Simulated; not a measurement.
# Si4B4Y3C3, r2SCAN: a self-consistent calculation at fixed positions

Program: an electronic-structure code (development build), plane waves with its own PAW datasets. The cell is a known structure type with other elements put in, then strained and with its atoms displaced. It was generated, and needn't be a real material.

## Input

Lengths are in Å, energies in eV and positions fractional. Keys for the starting density, mixing and convergence are left out.

```yaml
crystal:
  lattice:
    - [0.002835, 3.670917, -0.005201]
    - [3.674881, 0.002835, -0.00817]
    - [1.868292, 1.855615, -13.381659]
  atoms:
    - { symbol: Si, position: [0.075494, 0.582013, 0.80123] }
    - { symbol: Si, position: [0.606353, 0.13222, 0.797862] }
    - { symbol: Si, position: [0.831052, 0.357695, 0.205262] }
    - { symbol: Si, position: [0.386178, 0.914939, 0.198581] }
    - { symbol: B, position: [0.132582, 0.151926, 0.71653] }
    - { symbol: B, position: [0.883102, 0.842735, 0.299803] }
    - { symbol: B, position: [0.594261, 0.539207, 0.890035] }
    - { symbol: B, position: [0.425926, 0.421936, 0.117429] }
    - { symbol: "Y", position: [0.011473, 0.992623, 0.002887] }
    - { symbol: C, position: [0.192021, 0.214379, 0.602436] }
    - { symbol: C, position: [0.851432, 0.808611, 0.39653] }
    - { symbol: C, position: [0.482145, 0.511016, 0.002163] }
    - { symbol: "Y", position: [0.289424, 0.274805, 0.403222] }
    - { symbol: "Y", position: [0.685345, 0.673185, 0.588405] }
kpoints:
  mp_grid: { grid: [5, 5, 2], shift: [0.0, 0.5, 0.0] }
magnetization:
  spin_polarized: false
scf:
  occupations: { method: fermi_dirac }
  lower_state_search: "off"
hamiltonian:
  pseudopotentials: { kind: paw }
  xc: r2scan
basis:
  ecutwfc: 500
```

## Result

- Free energy: -15516.8901 eV per cell, -1108.3493 eV per atom (its zero depends on the PAW datasets)
- Energy extrapolated to zero smearing: -15516.8290 eV per cell
- Valence electrons: 73
- k-points at the start of the run: 26
- Spin: not polarised

Electrons near each atom are the smooth valence density's integral over a sphere (radii in Å: Si 1.40, B 1.15, Y 1.40, C 1.06). The spheres may overlap, only waves up to 11 Å⁻¹ are summed, and the values aren't ionic charges.

| Atom | Electrons |
|---|---|
| Si 1 | 3.92 |
| Si 2 | 3.88 |
| Si 3 | 3.87 |
| Si 4 | 3.90 |
| B 5 | 3.39 |
| B 6 | 3.77 |
| B 7 | 3.38 |
| B 8 | 3.37 |
| Y 9 | 8.91 |
| C 10 | 3.90 |
| C 11 | 4.25 |
| C 12 | 4.21 |
| Y 13 | 8.91 |
| Y 14 | 8.89 |

Long-wave Fourier components of the smooth valence density, as its integral over the cell times exp(-iG·r), in electrons:

| h k l | d, Å | Re | Im |
|---|---|---|---|
| 0 0 1 | 13.375 | -2.01 | -0.77 |
| 0 0 2 | 6.687 | 8.32 | 0.46 |
| 0 0 3 | 4.458 | 9.03 | -0.46 |
| 0 1 1 | 3.643 | 1.25 | -1.71 |
| 0 1 0 | 3.639 | 0.04 | -1.55 |
| 1 0 1 | 3.638 | -0.64 | -0.49 |
| 1 0 0 | 3.635 | 1.42 | -0.76 |
| 0 1 2 | 3.403 | 2.64 | 2.95 |
| 1 0 2 | 3.398 | 2.96 | 1.43 |
| 0 1 -1 | 3.392 | 3.37 | 2.18 |
| 1 0 -1 | 3.391 | 3.41 | 0.16 |
| 0 0 4 | 3.344 | -3.72 | -1.66 |
| 0 1 3 | 3.035 | -2.26 | -1.94 |
| 1 0 3 | 3.031 | -2.43 | -3.64 |

This state isn't known to be the ground state.
